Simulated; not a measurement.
# Al2Ca6N6O, r2SCAN: a self-consistent calculation at fixed positions

Program: an electronic-structure code (development build), plane waves with its own PAW datasets. The cell is a known structure type with other elements put in, then strained and with its atoms displaced. It was generated, and needn't be a real material.

## Input

Lengths are in Å, energies in eV and positions fractional. Keys for the starting density, mixing and convergence are left out.

```yaml
crystal:
  lattice:
    - [4.4035, 2.556986, 3.052154]
    - [-4.381094, 2.594207, 2.988533]
    - [0.043437, -5.190431, 3.053177]
  atoms:
    - { symbol: Al, position: [0.384005, 0.39241, 0.400647] }
    - { symbol: Al, position: [0.610143, 0.59935, 0.603855] }
    - { symbol: Ca, position: [0.180498, 0.342519, 0.874571] }
    - { symbol: Ca, position: [0.857304, 0.179965, 0.331294] }
    - { symbol: Ca, position: [0.306375, 0.879763, 0.1875] }
    - { symbol: Ca, position: [0.779671, 0.668306, 0.093333] }
    - { symbol: Ca, position: [0.094023, 0.812755, 0.638173] }
    - { symbol: Ca, position: [0.658811, 0.110598, 0.791233] }
    - { symbol: "N", position: [0.511152, 0.307883, 0.157324] }
    - { symbol: "N", position: [0.163748, 0.529606, 0.280888] }
    - { symbol: "N", position: [0.270383, 0.153941, 0.557758] }
    - { symbol: "N", position: [0.47861, 0.724159, 0.813513] }
    - { symbol: "N", position: [0.848702, 0.482266, 0.735255] }
    - { symbol: "N", position: [0.678595, 0.872911, 0.466498] }
    - { symbol: O, position: [0.027718, 0.003118, 0.02947] }
kpoints:
  mp_grid: { grid: [3, 3, 3], shift: [0.5, 0.5, 0.0] }
magnetization:
  spin_polarized: false
scf:
  occupations: { method: gaussian, width: 0.0204 }
  lower_state_search: "off"
hamiltonian:
  pseudopotentials: { kind: paw }
  xc: r2scan
basis:
  ecutwfc: 500
```

## Result

- Free energy: -14898.3292 eV per cell, -993.2219 eV per atom (its zero depends on the PAW datasets)
- Energy extrapolated to zero smearing: -14898.3281 eV per cell
- Valence electrons: 102
- k-points at the start of the run: 14
- Spin: not polarised

Electrons near each atom are the smooth valence density's integral over a sphere (radii in Å: Al 1.40, Ca 1.40, N 1.02, O 0.95). The spheres may overlap, only waves up to 11 Å⁻¹ are summed, and the values aren't ionic charges.

| Atom | Electrons |
|---|---|
| Al 1 | 4.01 |
| Al 2 | 4.09 |
| Ca 3 | 8.71 |
| Ca 4 | 8.65 |
| Ca 5 | 8.78 |
| Ca 6 | 8.62 |
| Ca 7 | 8.61 |
| Ca 8 | 8.65 |
| N 9 | 4.83 |
| N 10 | 4.86 |
| N 11 | 4.85 |
| N 12 | 4.91 |
| N 13 | 4.91 |
| N 14 | 4.83 |
| O 15 | 5.71 |

Long-wave Fourier components of the smooth valence density, as its integral over the cell times exp(-iG·r), in electrons:

| h k l | d, Å | Re | Im |
|---|---|---|---|
| 0 0 1 | 5.930 | 5.17 | 0.93 |
| 1 0 0 | 5.864 | 5.55 | -0.36 |
| 0 1 0 | 5.816 | 7.29 | 0.71 |
| 0 1 -1 | 4.476 | -4.79 | 1.43 |
| 1 0 -1 | 4.444 | 0.61 | 0.01 |
| 1 -1 0 | 4.392 | -0.36 | 0.35 |
| 1 0 1 | 3.941 | -1.17 | -0.54 |
| 1 1 0 | 3.909 | -0.13 | -0.19 |
| 0 1 1 | 3.890 | -2.95 | -1.03 |
| 1 1 -1 | 3.560 | 0.57 | 2.65 |
| 1 -1 1 | 3.556 | 5.67 | -2.24 |
| 1 -1 -1 | 3.503 | 5.91 | -1.30 |
| 1 1 1 | 3.031 | -2.89 | -9.01 |
| 0 0 2 | 2.965 | -10.9 | -4.06 |

This state isn't known to be the ground state.
